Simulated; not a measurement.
# HSnGaY, a composed functional: a self-consistent calculation at fixed positions

Program: an electronic-structure code (development build), plane waves with its own PAW datasets. The cell is a known structure type with other elements put in, at an estimated volume. It was generated, and needn't be a real material.

## Input

Lengths are in Å, energies in eV and positions fractional. Keys for the starting density, mixing and convergence are left out.

```yaml
crystal:
  lattice:
    - [2.227009, 3.857287, 0.0]
    - [-2.227009, 3.857287, 0.0]
    - [0.0, 0.0, 5.045862]
  atoms:
    - { symbol: H, position: [0.6667, 0.6666, 0.964] }
    - { symbol: Sn, position: [0.3333, 0.3334, 0.4465] }
    - { symbol: Ga, position: [0.6667, 0.6666, 0.6164] }
    - { symbol: "Y", position: [0.0, 0.0, 0.0] }
kpoints:
  mp_grid: { grid: [3, 3, 3], shift: [0, 0, 0] }
magnetization:
  spin_polarized: false
scf:
  occupations: { method: fermi_dirac }
hamiltonian:
  pseudopotentials: { kind: paw }
  xc: { preset: r2scan0, exx: 0.094 }
basis:
  ecutwfc: 500
```

## Result

The hybrid ran on the mesh above. Its free energy and density were then corrected to a 5×5×4 mesh, by adding the change that an r2SCAN run showed between the two meshes.

- Free energy: -13704.8701 eV per cell, -3426.2175 eV per atom (its zero depends on the PAW datasets)
- Valence electrons: 39
- k-points at the start of the run: 10
- Spin: not polarised

Electrons near each atom are the smooth valence density's integral over a sphere (radii in Å: H 0.66, Sn 1.40, Ga 1.40, Y 1.40). The spheres may overlap, only waves up to 11 Å⁻¹ are summed, and the values aren't ionic charges.

| Atom | Electrons |
|---|---|
| H 1 | 0.64 |
| Sn 2 | 12.32 |
| Ga 3 | 12.15 |
| Y 4 | 8.66 |

Long-wave Fourier components of the smooth valence density, as its integral over the cell times exp(-iG·r), in electrons:

| h k l | d, Å | Re | Im |
|---|---|---|---|
| 0 0 1 | 5.046 | -10.2 | 3.95 |
| 0 1 0 | 3.857 | -3.90 | 1.03 |
| 1 0 0 | 3.857 | -3.89 | 1.03 |
| 1 1 0 | 3.857 | -3.89 | -1.03 |
| 0 1 1 | 3.064 | 4.41 | -0.30 |
| 0 1 -1 | 3.064 | 20.1 | 3.19 |
| 1 0 1 | 3.064 | 4.40 | -0.30 |
| 1 0 -1 | 3.064 | 20.1 | 3.19 |
| 1 1 1 | 3.064 | 20.1 | -3.19 |
| 1 1 -1 | 3.064 | 4.40 | 0.30 |
| 0 0 2 | 2.523 | 10.9 | -3.67 |
| 1 2 0 | 2.227 | 17.4 | 0.00 |
| 1 -1 0 | 2.227 | 17.4 | 0.00 |
| 2 1 0 | 2.227 | 17.4 | 0.00 |

This state isn't known to be the ground state.
